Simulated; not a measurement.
# Ba4As4Zn2, PBE: a self-consistent calculation at fixed positions

Program: an electronic-structure code (development build), plane waves with its own PAW datasets. The cell matches entry 4315625 of the Crystallography Open Database, at 0.998 times its volume per atom.

## Input

Lengths are in Å, energies in eV and positions fractional. Keys for the starting density, mixing and convergence are left out.

```yaml
crystal:
  lattice:
    - [0.0, 0.0, 6.537532]
    - [6.695948, -3.437177, 3.268766]
    - [6.695948, 3.437177, -3.268766]
  atoms:
    - { symbol: Ba, position: [0.30525, 0.05533, 0.66583] }
    - { symbol: Ba, position: [0.69475, 0.94467, 0.33417] }
    - { symbol: Ba, position: [0.19475, 0.66583, 0.05533] }
    - { symbol: Ba, position: [0.80525, 0.33417, 0.94467] }
    - { symbol: As, position: [0.2974, 0.81087, 0.40567] }
    - { symbol: As, position: [0.7026, 0.18913, 0.59433] }
    - { symbol: As, position: [0.2026, 0.40567, 0.81087] }
    - { symbol: As, position: [0.7974, 0.59433, 0.18913] }
    - { symbol: Zn, position: [0.25, 0.5, 0.5] }
    - { symbol: Zn, position: [0.75, 0.5, 0.5] }
kpoints:
  mp_grid: { grid: [4, 3, 3], shift: [0.0, 0.5, 0.5] }
magnetization:
  spin_polarized: false
scf:
  occupations: { method: fermi_dirac, width: 0.0289 }
  lower_state_search: "off"
hamiltonian:
  pseudopotentials: { kind: paw }
  xc: pbe
basis:
  ecutwfc: 420
```

## Result

- Free energy: -49870.4672 eV per cell, -4987.0467 eV per atom (its zero depends on the PAW datasets)
- Energy extrapolated to zero smearing: -49870.4672 eV per cell
- Valence electrons: 124
- k-points at the start of the run: 14
- Spin: not polarised

Electrons near each atom are the smooth valence density's integral over a sphere (radii in Å: Ba 1.40, As 1.40, Zn 1.40). The spheres may overlap, only waves up to 11 Å⁻¹ are summed, and the values aren't ionic charges.

| Atom | Electrons |
|---|---|
| Ba 1 | 7.38 |
| Ba 2 | 7.38 |
| Ba 3 | 7.38 |
| Ba 4 | 7.38 |
| As 5 | 14.12 |
| As 6 | 14.12 |
| As 7 | 14.12 |
| As 8 | 14.12 |
| Zn 9 | 11.35 |
| Zn 10 | 11.35 |

Long-wave Fourier components of the smooth valence density, as the integral over the cell of the density times exp(-iG·r), in electrons:

| h k l | d, Å | Re | Im |
|---|---|---|---|
| 0 1 1 | 6.696 | 28.1 | 0.00 |
| 0 0 1 | 6.116 | -27.7 | 0.00 |
| 0 1 0 | 6.116 | -27.7 | 0.00 |
| 1 2 0 | 3.867 | 25.4 | 0.00 |
| 1 -1 -1 | 3.867 | 25.4 | 0.00 |
| 1 0 -2 | 3.867 | -25.4 | 0.00 |
| 1 1 1 | 3.867 | -25.4 | 0.00 |
| 0 1 2 | 3.744 | -18.0 | 0.00 |
| 0 2 1 | 3.744 | -18.0 | 0.00 |
| 0 1 -1 | 3.437 | -31.8 | 0.00 |
| 0 2 2 | 3.348 | -37.2 | 0.00 |
| 2 1 -1 | 3.269 | 41.2 | 0.00 |
| 0 0 2 | 3.058 | 11.8 | 0.00 |
| 0 2 0 | 3.058 | 11.8 | 0.00 |

This state isn't known to be the ground state.
